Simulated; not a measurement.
# F6SrTl2Mo, LDA: a self-consistent calculation at fixed positions

Program: an electronic-structure code (development build), plane waves with its own PAW datasets. The cell is a known structure type with other elements put in, at an estimated volume. It was generated, and needn't be a real material.

## Input

Lengths are in Å, energies in eV and positions fractional. Keys for the starting density, mixing and convergence are left out.

```yaml
crystal:
  lattice:
    - [0.0, 4.479606, 4.479606]
    - [4.479606, 0.0, 4.479606]
    - [4.479606, 4.479606, 0.0]
  atoms:
    - { symbol: F, position: [0.773, 0.227, 0.227] }
    - { symbol: F, position: [0.227, 0.773, 0.227] }
    - { symbol: F, position: [0.227, 0.773, 0.773] }
    - { symbol: F, position: [0.773, 0.227, 0.773] }
    - { symbol: F, position: [0.227, 0.227, 0.773] }
    - { symbol: F, position: [0.773, 0.773, 0.227] }
    - { symbol: Sr, position: [0.5, 0.5, 0.5] }
    - { symbol: Tl, position: [0.25, 0.25, 0.25] }
    - { symbol: Tl, position: [0.75, 0.75, 0.75] }
    - { symbol: Mo, position: [0.0, 0.0, 0.0] }
kpoints:
  mp_grid: { grid: [4, 4, 4], shift: [0.0, 0.0, 0.0] }
magnetization:
  spin_polarized: false
scf:
  occupations: { method: gaussian, width: 0.1823 }
  lower_state_search: "off"
hamiltonian:
  pseudopotentials: { kind: paw }
  xc: lda
basis:
  ecutwfc: 420
```

## Result

- Free energy: -35347.3526 eV per cell, -3534.7353 eV per atom (its zero depends on the PAW datasets)
- Energy extrapolated to zero smearing: -35347.1935 eV per cell
- Valence electrons: 92
- k-points at the start of the run: 8
- Spin: not polarised

Electrons near each atom are the smooth valence density's integral over a sphere (radii in Å: F 0.96, Sr 1.40, Tl 1.40, Mo 1.40). The spheres may overlap, only waves up to 11 Å⁻¹ are summed, and the values aren't ionic charges.

| Atom | Electrons |
|---|---|
| F 1 | 6.68 |
| F 2 | 6.68 |
| F 3 | 6.68 |
| F 4 | 6.68 |
| F 5 | 6.68 |
| F 6 | 6.68 |
| Sr 7 | 8.06 |
| Tl 8 | 11.13 |
| Tl 9 | 11.13 |
| Mo 10 | 12.94 |

Long-wave Fourier components of the smooth valence density, as its integral over the cell times exp(-iG·r), in electrons:

| h k l | d, Å | Re | Im |
|---|---|---|---|
| 0 0 1 | 5.173 | 9.41 | 0.00 |
| 0 1 0 | 5.173 | 9.41 | 0.00 |
| 1 0 0 | 5.173 | 9.41 | 0.00 |
| 1 1 1 | 5.173 | 9.41 | 0.00 |
| 0 1 1 | 4.480 | 11.2 | 0.00 |
| 1 0 1 | 4.480 | 11.2 | 0.00 |
| 1 1 0 | 4.480 | 11.2 | 0.00 |
| 0 1 -1 | 3.168 | 17.2 | 0.00 |
| 1 0 -1 | 3.168 | 17.2 | 0.00 |
| 1 1 2 | 3.168 | 17.2 | 0.00 |
| 1 2 1 | 3.168 | 17.2 | 0.00 |
| 1 -1 0 | 3.168 | 17.2 | 0.00 |
| 2 1 1 | 3.168 | 17.2 | 0.00 |
| 0 1 2 | 2.701 | 1.41 | 0.00 |

This state isn't known to be the ground state.
